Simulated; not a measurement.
# Au3Li4Sb3Mn, r2SCAN: a self-consistent calculation at fixed positions

Program: an electronic-structure code (development build), plane waves with its own PAW datasets. The cell is a stack of two films. It was generated, and needn't be a real material.

## Input

Lengths are in Å, energies in eV and positions fractional. Keys for the starting density, mixing and convergence are left out.

```yaml
crystal:
  lattice:
    - [4.572786, -0.029666, -0.058536]
    - [2.260702, 3.846536, -0.036651]
    - [-0.150848, -0.021971, 11.513725]
  atoms:
    - { symbol: Au, position: [0.817848, 0.376359, 0.041557] }
    - { symbol: Au, position: [0.130295, 0.690119, 0.374772] }
    - { symbol: Li, position: [0.814394, 0.383628, 0.290487] }
    - { symbol: Li, position: [0.14519, 0.660557, 0.616538] }
    - { symbol: Sb, position: [0.141158, 0.721665, 0.097918] }
    - { symbol: Sb, position: [0.451856, 0.05727, 0.438546] }
    - { symbol: Li, position: [0.526205, 0.008417, 0.195893] }
    - { symbol: Li, position: [0.758554, 0.333025, 0.51089] }
    - { symbol: Mn, position: [0.017427, 0.938865, 0.897453] }
    - { symbol: Au, position: [0.667578, 0.647434, 0.842973] }
    - { symbol: Sb, position: [0.383088, 0.304002, 0.745464] }
kpoints:
  mp_grid: { grid: [5, 5, 2], shift: [0.0, 0.5, 0.5] }
magnetization:
  spin_polarized: true
scf:
  occupations: { method: fermi_dirac, width: 0.0357 }
hamiltonian:
  pseudopotentials: { kind: paw }
  xc: r2scan
basis:
  ecutwfc: 500
```

## Result

- Free energy: -63713.7822 eV per cell, -5792.1620 eV per atom (its zero depends on the PAW datasets)
- Energy extrapolated to zero smearing: -63713.7789 eV per cell
- Valence electrons: 129
- k-points at the start of the run: 25
- Spin: collinear
- Total spin moment of the cell: about 3.9 μB

Electrons near each atom are the smooth valence density's integral over a sphere (radii in Å: Au 1.40, Li 1.40, Sb 1.40, Mn 1.40). The spheres may overlap, only waves up to 11 Å⁻¹ are summed, and the values aren't ionic charges. The spin moments are the program's own, from other spheres that don't overlap.

| Atom | Electrons | Spin moment, μB |
|---|---|---|
| Au 1 | 18.20 | 0.04 |
| Au 2 | 18.01 | -0.01 |
| Li 3 | 2.76 | 0.00 |
| Li 4 | 3.21 | 0.00 |
| Sb 5 | 13.35 | -0.03 |
| Sb 6 | 13.33 | -0.01 |
| Li 7 | 2.72 | 0.00 |
| Li 8 | 2.82 | 0.00 |
| Mn 9 | 14.46 | 3.74 |
| Au 10 | 18.10 | 0.04 |
| Sb 11 | 13.27 | -0.02 |

Long-wave Fourier components of the smooth valence density, as its integral over the cell times exp(-iG·r), in electrons:

| h k l | d, Å | Re | Im |
|---|---|---|---|
| 0 0 1 | 11.511 | 19.8 | 3.64 |
| 0 0 2 | 5.755 | 10.8 | 29.3 |
| 1 0 0 | 3.957 | 8.94 | -2.51 |
| 1 1 0 | 3.911 | 9.85 | 7.78 |
| 0 1 0 | 3.861 | -9.84 | 14.0 |
| 0 0 3 | 3.837 | -5.35 | -32.0 |
| 1 0 -1 | 3.765 | 26.2 | 33.1 |
| 1 1 -1 | 3.731 | 12.0 | -14.4 |
| 1 0 1 | 3.719 | 8.48 | 7.34 |
| 1 1 1 | 3.676 | 24.9 | -25.1 |
| 0 1 -1 | 3.665 | -15.9 | 5.69 |
| 0 1 1 | 3.656 | -2.62 | 2.32 |
| 1 0 -2 | 3.292 | 14.8 | 7.70 |
| 1 1 -2 | 3.272 | 9.82 | -7.46 |

This state isn't known to be the ground state.
